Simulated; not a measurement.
# IrNa2F6, a composed functional: a self-consistent calculation at fixed positions

Program: an electronic-structure code (development build), plane waves with its own PAW datasets. The cell is a known structure type with other elements put in, then strained and with its atoms displaced. It was generated, and needn't be a real material.

## Input

Lengths are in Å, energies in eV and positions fractional. Keys for the starting density, mixing and convergence are left out.

```yaml
crystal:
  lattice:
    - [5.580577, 0.054631, -0.08057]
    - [-2.742976, 4.761274, 0.023099]
    - [-0.064646, -0.015922, 4.379438]
  atoms:
    - { symbol: Ir, position: [0.005096, 0.006225, 0.505108] }
    - { symbol: Na, position: [0.677918, 0.339898, 0.191359] }
    - { symbol: Na, position: [0.343811, 0.67493, 0.807532] }
    - { symbol: F, position: [0.152802, 0.302617, 0.279507] }
    - { symbol: F, position: [0.703885, 0.836361, 0.309289] }
    - { symbol: F, position: [0.144496, 0.854271, 0.291406] }
    - { symbol: F, position: [0.307401, 0.145525, 0.714817] }
    - { symbol: F, position: [0.840454, 0.702436, 0.704163] }
    - { symbol: F, position: [0.863369, 0.162365, 0.706427] }
kpoints:
  mp_grid: { grid: [4, 4, 4], shift: [0.0, 0.0, 0.0] }
magnetization:
  spin_polarized: false
scf:
  occupations: { method: tetrahedron }
  lower_state_search: "off"
hamiltonian:
  pseudopotentials: { kind: paw }
  xc: { exchange: { rpbe: 0.29, b88: 0.71 }, correlation: lyp }
basis:
  ecutwfc: 420
```

## Result

- Free energy: -19792.1915 eV per cell, -2199.1324 eV per atom (its zero depends on the PAW datasets)
- Valence electrons: 77
- k-points at the start of the run: 36
- Spin: not polarised

Electrons near each atom are the smooth valence density's integral over a sphere (radii in Å: Ir 1.40, Na 1.40, F 0.96). The spheres may overlap, only waves up to 11 Å⁻¹ are summed, and the values aren't ionic charges.

| Atom | Electrons |
|---|---|
| Ir 1 | 20.29 |
| Na 2 | 8.10 |
| Na 3 | 8.10 |
| F 4 | 6.92 |
| F 5 | 6.99 |
| F 6 | 6.97 |
| F 7 | 6.95 |
| F 8 | 6.96 |
| F 9 | 6.97 |

Long-wave Fourier components of the smooth valence density, as its integral over the cell times exp(-iG·r), in electrons:

| h k l | d, Å | Re | Im |
|---|---|---|---|
| 1 0 0 | 4.861 | 16.9 | 0.18 |
| 0 1 0 | 4.788 | 16.2 | -0.08 |
| 1 -1 0 | 4.779 | 17.6 | -0.27 |
| 0 0 1 | 4.378 | -17.3 | 0.53 |
| 1 0 -1 | 3.301 | -18.9 | 0.16 |
| 1 -1 -1 | 3.264 | -11.7 | -0.07 |
| 0 1 -1 | 3.242 | -11.9 | -1.94 |
| 0 1 1 | 3.220 | -18.9 | 0.53 |
| 1 0 1 | 3.208 | -11.4 | -1.74 |
| 1 -1 1 | 3.194 | -19.7 | -0.33 |
| 1 1 0 | 2.794 | 12.1 | -3.24 |
| 2 -1 0 | 2.789 | 12.8 | 0.48 |
| 1 -2 0 | 2.747 | 12.4 | -2.12 |
| 2 0 0 | 2.431 | -11.3 | 0.80 |

This state isn't known to be the ground state.
